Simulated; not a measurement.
# Pb3Tb, PBE: a self-consistent calculation at fixed positions

Program: an electronic-structure code (development build), plane waves with its own PAW datasets. The cell is strained, with displaced atoms. It was generated, and needn't be a real material.

## Input

Lengths are in Å, energies in eV and positions fractional. Keys for the starting density, mixing and convergence are left out.

```yaml
crystal:
  lattice:
    - [4.833821, 0.008911, -0.022522]
    - [0.008911, 4.855917, -0.015424]
    - [-0.022522, -0.015424, 4.78537]
  atoms:
    - { symbol: Pb, position: [0.987133, 0.532575, 0.523235] }
    - { symbol: Pb, position: [0.531049, 0.994088, 0.497001] }
    - { symbol: Pb, position: [0.481314, 0.475218, 0.981018] }
    - { symbol: Tb, position: [0.005683, 0.027526, 0.99818] }
kpoints:
  mp_grid: { grid: [4, 4, 4], shift: [0.0, 0.5, 0.5] }
magnetization:
  spin_polarized: false
scf:
  occupations: { method: fermi_dirac }
  lower_state_search: "off"
hamiltonian:
  pseudopotentials: { kind: paw }
  xc: pbe
basis:
  ecutwfc: 420
```

## Result

- Free energy: -45659.3287 eV per cell, -11414.8322 eV per atom (its zero depends on the PAW datasets)
- Energy extrapolated to zero smearing: -45658.9063 eV per cell
- Valence electrons: 61
- k-points at the start of the run: 32
- Spin: not polarised

Electrons near each atom are the smooth valence density's integral over a sphere (radii in Å: Pb 1.40, Tb 1.40). The spheres may overlap, only waves up to 11 Å⁻¹ are summed, and the values aren't ionic charges.

| Atom | Electrons |
|---|---|
| Pb 1 | 12.08 |
| Pb 2 | 12.08 |
| Pb 3 | 12.08 |
| Tb 4 | 16.88 |

Long-wave Fourier components of the smooth valence density, as its integral over the cell times exp(-iG·r), in electrons:

| h k l | d, Å | Re | Im |
|---|---|---|---|
| 0 1 0 | 4.856 | 4.65 | -1.72 |
| 1 0 0 | 4.834 | 4.76 | 1.14 |
| 0 0 1 | 4.785 | 4.56 | 2.79 |
| 1 1 0 | 3.432 | 3.79 | 2.03 |
| 1 -1 0 | 3.420 | 4.66 | 0.99 |
| 0 1 -1 | 3.419 | 4.00 | -3.32 |
| 1 0 -1 | 3.417 | 4.23 | -4.29 |
| 0 1 1 | 3.397 | 3.87 | -7.69 |
| 1 0 1 | 3.385 | 4.32 | -3.18 |
| 1 1 -1 | 2.804 | 31.4 | -2.42 |
| 1 -1 -1 | 2.785 | 30.6 | 1.47 |
| 1 -1 1 | 2.779 | 31.2 | 1.69 |
| 1 1 1 | 2.774 | 30.4 | -2.30 |
| 0 2 0 | 2.428 | 25.7 | -3.39 |

This state isn't known to be the ground state.
